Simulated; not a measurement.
# Cu5Y, HSE06: a self-consistent calculation at fixed positions

Program: an electronic-structure code (development build), plane waves with its own PAW datasets. The cell is strained, with displaced atoms. It was generated, and needn't be a real material.

## Input

Lengths are in Å, energies in eV and positions fractional. Keys for the starting density, mixing and convergence are left out.

```yaml
crystal:
  lattice:
    - [5.170484, 0.085271, -0.028098]
    - [-2.511395, 4.269509, -0.018392]
    - [-0.023001, -0.030664, 4.184512]
  atoms:
    - { symbol: Cu, position: [0.505844, 0.06819, 0.538732], spin: 1.0 }
    - { symbol: Cu, position: [0.547228, 0.583273, 0.551001], spin: 1.0 }
    - { symbol: Cu, position: [0.982595, 0.479913, 0.507893], spin: 1.0 }
    - { symbol: Cu, position: [0.264904, 0.587946, 0.99131], spin: 1.0 }
    - { symbol: Cu, position: [0.692929, 0.421243, 0.01573], spin: 1.0 }
    - { symbol: "Y", position: [0.985437, 0.006353, 0.994659] }
kpoints:
  mp_grid: { grid: [2, 3, 3], shift: [0, 0, 0] }
magnetization:
  spin_polarized: true
scf:
  occupations: { method: fermi_dirac }
hamiltonian:
  pseudopotentials: { kind: paw }
  xc: hse06
basis:
  ecutwfc: 420
```

## Result

The hybrid ran on the mesh above. Its free energy and density were then corrected to a 4×4×4 mesh, by adding the change that a PBE run showed between the two meshes.

- Free energy: -36972.0382 eV per cell, -6162.0064 eV per atom (its zero depends on the PAW datasets)
- Valence electrons: 106
- k-points at the start of the run: 10
- Spin: collinear, with every site's spin moment under 0.01 μB

Electrons near each atom are the smooth valence density's integral over a sphere (radii in Å: Cu 1.40, Y 1.40). The spheres may overlap, only waves up to 11 Å⁻¹ are summed, and the values aren't ionic charges.

| Atom | Electrons |
|---|---|
| Cu 1 | 18.58 |
| Cu 2 | 18.78 |
| Cu 3 | 18.76 |
| Cu 4 | 18.74 |
| Cu 5 | 18.87 |
| Y 6 | 8.89 |

Long-wave Fourier components of the smooth valence density, as its integral over the cell times exp(-iG·r), in electrons:

| h k l | d, Å | Re | Im |
|---|---|---|---|
| 1 0 0 | 4.499 | -16.1 | 7.07 |
| 1 -1 0 | 4.368 | -18.2 | -2.93 |
| 0 1 0 | 4.310 | -37.3 | -0.14 |
| 0 0 1 | 4.184 | -8.12 | 9.52 |
| 1 0 -1 | 3.090 | 11.4 | 0.00 |
| 1 0 1 | 3.039 | 12.4 | -13.3 |
| 0 1 -1 | 3.024 | -4.66 | 2.11 |
| 1 -1 -1 | 3.024 | 12.9 | 0.89 |
| 1 -1 1 | 3.019 | 9.12 | 1.96 |
| 0 1 1 | 2.980 | -8.37 | 0.62 |
| 2 -1 0 | 2.584 | 15.7 | 13.2 |
| 1 1 0 | 2.548 | 6.40 | -4.83 |
| 1 -2 0 | 2.476 | 17.3 | -16.2 |
| 2 0 0 | 2.250 | 16.8 | -10.4 |

This state isn't known to be the ground state.
